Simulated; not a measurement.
# Zn3NiPb4Ba4, r2SCAN: a self-consistent calculation at fixed positions

Program: an electronic-structure code (development build), plane waves with its own PAW datasets. The cell is a crystal's, with a point defect. It was generated, and needn't be a real material.

## Input

Lengths are in Å, energies in eV and positions fractional. Keys for the starting density, mixing and convergence are left out.

```yaml
crystal:
  lattice:
    - [7.114944, 4.069116, 0.119293]
    - [-2.422433, 4.157078, -0.02992]
    - [4.919766, -0.026717, 9.608291]
  atoms:
    - { symbol: Zn, position: [0.300565, 0.387173, 0.754124] }
    - { symbol: Zn, position: [0.800771, 0.9323, 0.744076] }
    - { symbol: Zn, position: [0.232616, 0.090734, 0.209345] }
    - { symbol: Ni, position: [0.703168, 0.636926, 0.259897] }
    - { symbol: Pb, position: [0.0539, 0.604214, 0.209861] }
    - { symbol: Pb, position: [0.585799, 0.081486, 0.216847] }
    - { symbol: Pb, position: [0.443502, 0.875984, 0.796243] }
    - { symbol: Pb, position: [0.929295, 0.368729, 0.743225] }
    - { symbol: Ba, position: [0.01153, 0.038294, 0.041378] }
    - { symbol: Ba, position: [0.489175, 0.530252, 0.042376] }
    - { symbol: Ba, position: [0.257536, 0.786841, 0.526754] }
    - { symbol: Ba, position: [0.740428, 0.250689, 0.472635] }
kpoints:
  mp_grid: { grid: [3, 4, 2], shift: [0.5, 0.0, 0.0] }
magnetization:
  spin_polarized: false
scf:
  occupations: { method: gaussian, width: 0.0263 }
  lower_state_search: "off"
hamiltonian:
  pseudopotentials: { kind: paw }
  xc: r2scan
basis:
  ecutwfc: 500
```

## Result

- Free energy: -87366.1806 eV per cell, -7280.5151 eV per atom (its zero depends on the PAW datasets)
- Energy extrapolated to zero smearing: -87366.1786 eV per cell
- Valence electrons: 150
- k-points at the start of the run: 14
- Spin: not polarised

Electrons near each atom are the smooth valence density's integral over a sphere (radii in Å: Zn 1.40, Ni 1.38, Pb 1.40, Ba 1.40). The spheres may overlap, only waves up to 11 Å⁻¹ are summed, and the values aren't ionic charges.

| Atom | Electrons |
|---|---|
| Zn 1 | 11.12 |
| Zn 2 | 11.33 |
| Zn 3 | 11.21 |
| Ni 4 | 17.46 |
| Pb 5 | 12.29 |
| Pb 6 | 12.23 |
| Pb 7 | 12.17 |
| Pb 8 | 12.21 |
| Ba 9 | 7.48 |
| Ba 10 | 7.43 |
| Ba 11 | 7.33 |
| Ba 12 | 7.34 |

Long-wave Fourier components of the smooth valence density, as its integral over the cell times exp(-iG·r), in electrons:

| h k l | d, Å | Re | Im |
|---|---|---|---|
| 0 0 1 | 9.530 | 10.6 | -10.0 |
| 1 0 1 | 7.608 | 7.26 | -3.84 |
| 1 0 0 | 7.449 | -3.96 | 7.42 |
| 1 0 2 | 5.093 | -6.24 | -20.0 |
| 1 0 -1 | 4.952 | -10.1 | -9.06 |
| 0 0 2 | 4.765 | -61.9 | -14.1 |
| 0 1 -1 | 4.678 | -5.79 | -2.70 |
| 0 1 0 | 4.651 | 2.16 | 4.67 |
| 1 -1 1 | 4.163 | -20.8 | -4.73 |
| 1 1 0 | 4.135 | -13.9 | -8.13 |
| 2 0 1 | 4.097 | -26.8 | 3.19 |
| 0 1 -2 | 3.858 | 5.77 | -2.47 |
| 1 -1 2 | 3.851 | -6.79 | -5.17 |
| 0 1 1 | 3.813 | 11.7 | 3.24 |

This state isn't known to be the ground state.
